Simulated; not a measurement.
# Ho2Si4Co2, PBE: a self-consistent calculation at fixed positions

Program: an electronic-structure code (development build), plane waves with its own PAW datasets. The cell matches entry 1541019 of the Crystallography Open Database, at 1.031 times its volume per atom.

## Input

Lengths are in Å, energies in eV and positions fractional. Keys for the starting density, mixing and convergence are left out.

```yaml
crystal:
  lattice:
    - [3.972604, 0.0, 0.0]
    - [1.986302, -8.108882, 0.0]
    - [0.0, 0.0, -3.934212]
  atoms:
    - { symbol: Ho, position: [0.108, 0.784, 0.75] }
    - { symbol: Ho, position: [0.892, 0.216, 0.25] }
    - { symbol: Si, position: [0.2534, 0.4932, 0.25] }
    - { symbol: Si, position: [0.7466, 0.5068, 0.75] }
    - { symbol: Si, position: [0.4581, 0.0838, 0.75] }
    - { symbol: Si, position: [0.5419, 0.9162, 0.25] }
    - { symbol: Co, position: [0.6801, 0.6398, 0.25] }
    - { symbol: Co, position: [0.3199, 0.3602, 0.75] }
kpoints:
  mp_grid: { grid: [5, 3, 5], shift: [0.5, 0.0, 0.5] }
magnetization:
  spin_polarized: false
scf:
  occupations: { method: gaussian, width: 0.0168 }
  lower_state_search: "off"
hamiltonian:
  pseudopotentials: { kind: paw }
  xc: pbe
basis:
  ecutwfc: 420
```

## Result

- Free energy: -35434.2250 eV per cell, -4429.2781 eV per atom (its zero depends on the PAW datasets)
- Energy extrapolated to zero smearing: -35434.2171 eV per cell
- Valence electrons: 92
- k-points at the start of the run: 24
- Spin: not polarised

Electrons near each atom are the smooth valence density's integral over a sphere (radii in Å: Ho 1.40, Si 1.40, Co 1.39). The spheres may overlap, only waves up to 11 Å⁻¹ are summed, and the values aren't ionic charges.

| Atom | Electrons |
|---|---|
| Ho 1 | 19.04 |
| Ho 2 | 19.04 |
| Si 3 | 3.85 |
| Si 4 | 3.85 |
| Si 5 | 3.61 |
| Si 6 | 3.61 |
| Co 7 | 17.36 |
| Co 8 | 17.36 |

Long-wave Fourier components of the smooth valence density, as its integral over the cell times exp(-iG·r), in electrons:

| h k l | d, Å | Re | Im |
|---|---|---|---|
| 0 1 0 | 8.109 | -13.4 | 0.00 |
| 0 2 0 | 4.054 | -28.7 | 0.00 |
| 1 0 0 | 3.858 | 8.82 | 0.00 |
| 1 1 0 | 3.858 | 8.82 | 0.00 |
| 0 1 1 | 3.540 | -6.83 | 0.00 |
| 0 1 -1 | 3.540 | 6.83 | 0.00 |
| 1 2 0 | 3.201 | 11.0 | 0.00 |
| 1 -1 0 | 3.201 | 11.0 | 0.00 |
| 0 2 1 | 2.824 | -33.1 | 0.00 |
| 0 2 -1 | 2.824 | 33.1 | 0.00 |
| 1 0 1 | 2.755 | 36.6 | 0.00 |
| 1 0 -1 | 2.755 | -36.6 | 0.00 |
| 1 1 1 | 2.755 | -36.6 | 0.00 |
| 1 1 -1 | 2.755 | 36.6 | 0.00 |

This state isn't known to be the ground state.
